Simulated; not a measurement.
# F6SnCd, a composed functional: a self-consistent calculation at fixed positions

Program: an electronic-structure code (development build), plane waves with its own PAW datasets. The cell is a crystal's, with a point defect. It was generated, and needn't be a real material.

## Input

Lengths are in Å, energies in eV and positions fractional. Keys for the starting density, mixing and convergence are left out.

```yaml
crystal:
  lattice:
    - [5.319539, 0.153004, 0.159905]
    - [-2.527264, 4.607901, -0.051412]
    - [0.05529, -3.093331, 4.664216]
  atoms:
    - { symbol: F, position: [0.406408, 0.236508, 0.254677] }
    - { symbol: F, position: [0.999265, 0.410103, 0.238858] }
    - { symbol: F, position: [0.815191, 0.841395, 0.248415] }
    - { symbol: F, position: [0.579386, 0.779204, 0.757989] }
    - { symbol: F, position: [0.987332, 0.564256, 0.757156] }
    - { symbol: Sn, position: [0.188, 0.182431, 0.740705] }
    - { symbol: Cd, position: [0.487508, 0.992108, 0.490943] }
    - { symbol: F, position: [0.007007, 0.015331, 0.013095] }
kpoints:
  mp_grid: { grid: [4, 5, 4], shift: [0.0, 0.0, 0.5] }
magnetization:
  spin_polarized: false
scf:
  occupations: { method: fermi_dirac }
  lower_state_search: "off"
hamiltonian:
  pseudopotentials: { kind: paw }
  xc: { exchange: { rpw86: 0.58, slater: 0.42 }, correlation: lda }
basis:
  ecutwfc: 420
```

## Result

- Free energy: -19140.5572 eV per cell, -2392.5697 eV per atom (its zero depends on the PAW datasets)
- Energy extrapolated to zero smearing: -19140.4245 eV per cell
- Valence electrons: 76
- k-points at the start of the run: 40
- Spin: not polarised

Electrons near each atom are the smooth valence density's integral over a sphere (radii in Å: F 0.96, Sn 1.40, Cd 1.40). The spheres may overlap, only waves up to 11 Å⁻¹ are summed, and the values aren't ionic charges.

| Atom | Electrons |
|---|---|
| F 1 | 6.53 |
| F 2 | 6.49 |
| F 3 | 6.58 |
| F 4 | 6.55 |
| F 5 | 6.53 |
| Sn 6 | 11.99 |
| Cd 7 | 18.60 |
| F 8 | 6.50 |

Long-wave Fourier components of the smooth valence density, as its integral over the cell times exp(-iG·r), in electrons:

| h k l | d, Å | Re | Im |
|---|---|---|---|
| 0 0 1 | 4.677 | -9.98 | 2.70 |
| 1 0 0 | 4.565 | -1.93 | -5.27 |
| 0 1 -1 | 4.425 | -7.06 | 0.11 |
| 1 -1 0 | 4.235 | 0.48 | 1.20 |
| 0 1 0 | 3.910 | 19.4 | -4.38 |
| 1 -1 1 | 3.875 | 16.3 | 3.90 |
| 1 0 -1 | 3.820 | 13.8 | 0.71 |
| 1 0 1 | 2.900 | 24.9 | 2.46 |
| 0 1 -2 | 2.793 | 21.2 | 2.88 |
| 1 1 -1 | 2.758 | 3.89 | 3.50 |
| 1 -1 -1 | 2.708 | 19.6 | -0.32 |
| 2 -1 0 | 2.653 | 4.02 | -1.58 |
| 1 -2 1 | 2.625 | 1.49 | 1.55 |
| 1 -1 2 | 2.433 | -13.5 | -3.62 |

This state isn't known to be the ground state.
